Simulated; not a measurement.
# Ba2Zn2S2O2, a composed functional: a self-consistent calculation at fixed positions

Program: an electronic-structure code (development build), plane waves with its own PAW datasets. The cell is a known structure type with other elements put in, at an estimated volume, with no exact symmetry. It was generated, and needn't be a real material.

## Input

Lengths are in Å, energies in eV and positions fractional. Keys for the starting density, mixing and convergence are left out.

```yaml
crystal:
  lattice:
    - [3.8602625, 0.03594957, -0.04684872]
    - [1.87181393, -6.20539277, 0.11575942]
    - [0.07233824, 0.13247985, -5.94868277]
  atoms:
    - { symbol: Ba, position: [0.407533, 0.215538, 0.762271] }
    - { symbol: Ba, position: [0.60191, 0.787532, 0.261545] }
    - { symbol: Zn, position: [0.105173, 0.813984, 0.754322] }
    - { symbol: Zn, position: [0.881781, 0.206245, 0.247214] }
    - { symbol: S, position: [0.690779, 0.603002, 0.750174] }
    - { symbol: S, position: [0.310074, 0.394697, 0.253757] }
    - { symbol: O, position: [0.003232, 0.986672, 0.006668] }
    - { symbol: O, position: [0.982273, 0.995899, 0.507301] }
kpoints:
  mp_grid: { grid: [5, 3, 3], shift: [0.5, 0.0, 0.0] }
magnetization:
  spin_polarized: false
scf:
  occupations: { method: fermi_dirac, width: 0.0138 }
  lower_state_search: "off"
hamiltonian:
  pseudopotentials: { kind: paw }
  xc: { exchange: { pbe: 0.16, b88: 0.84 }, correlation: pbe }
basis:
  ecutwfc: 420
```

## Result

- Free energy: -21548.0191 eV per cell, -2693.5024 eV per atom (its zero depends on the PAW datasets)
- Energy extrapolated to zero smearing: -21548.0191 eV per cell
- Valence electrons: 68
- k-points at the start of the run: 23
- Spin: not polarised

Electrons near each atom are the smooth valence density's integral over a sphere (radii in Å: Ba 1.40, Zn 1.40, S 1.32, O 0.95). The spheres may overlap, only waves up to 11 Å⁻¹ are summed, and the values aren't ionic charges.

| Atom | Electrons |
|---|---|
| Ba 1 | 7.45 |
| Ba 2 | 7.44 |
| Zn 3 | 12.17 |
| Zn 4 | 11.81 |
| S 5 | 5.46 |
| S 6 | 5.50 |
| O 7 | 5.74 |
| O 8 | 5.69 |

Long-wave Fourier components of the smooth valence density, as the integral over the cell of the density times exp(-iG·r), in electrons:

| h k l | d, Å | Re | Im |
|---|---|---|---|
| 0 1 0 | 6.218 | 13.9 | 0.12 |
| 0 0 1 | 5.943 | 0.39 | 0.04 |
| 0 1 -1 | 4.394 | 12.7 | -1.42 |
| 0 1 1 | 4.204 | -12.3 | 0.67 |
| 1 0 0 | 3.704 | 13.8 | 1.29 |
| 1 1 0 | 3.667 | 17.0 | 0.92 |
| 1 0 1 | 3.196 | 10.3 | -0.57 |
| 1 1 1 | 3.134 | -7.70 | 0.44 |
| 0 2 0 | 3.109 | -9.15 | 2.86 |
| 1 1 -1 | 3.108 | 8.43 | -0.44 |
| 1 0 -1 | 3.094 | -9.54 | -1.27 |
| 0 0 2 | 2.971 | -19.5 | 0.48 |
| 1 -1 0 | 2.850 | 9.57 | -0.78 |
| 0 2 -1 | 2.806 | 2.37 | -1.02 |

This state isn't known to be the ground state.
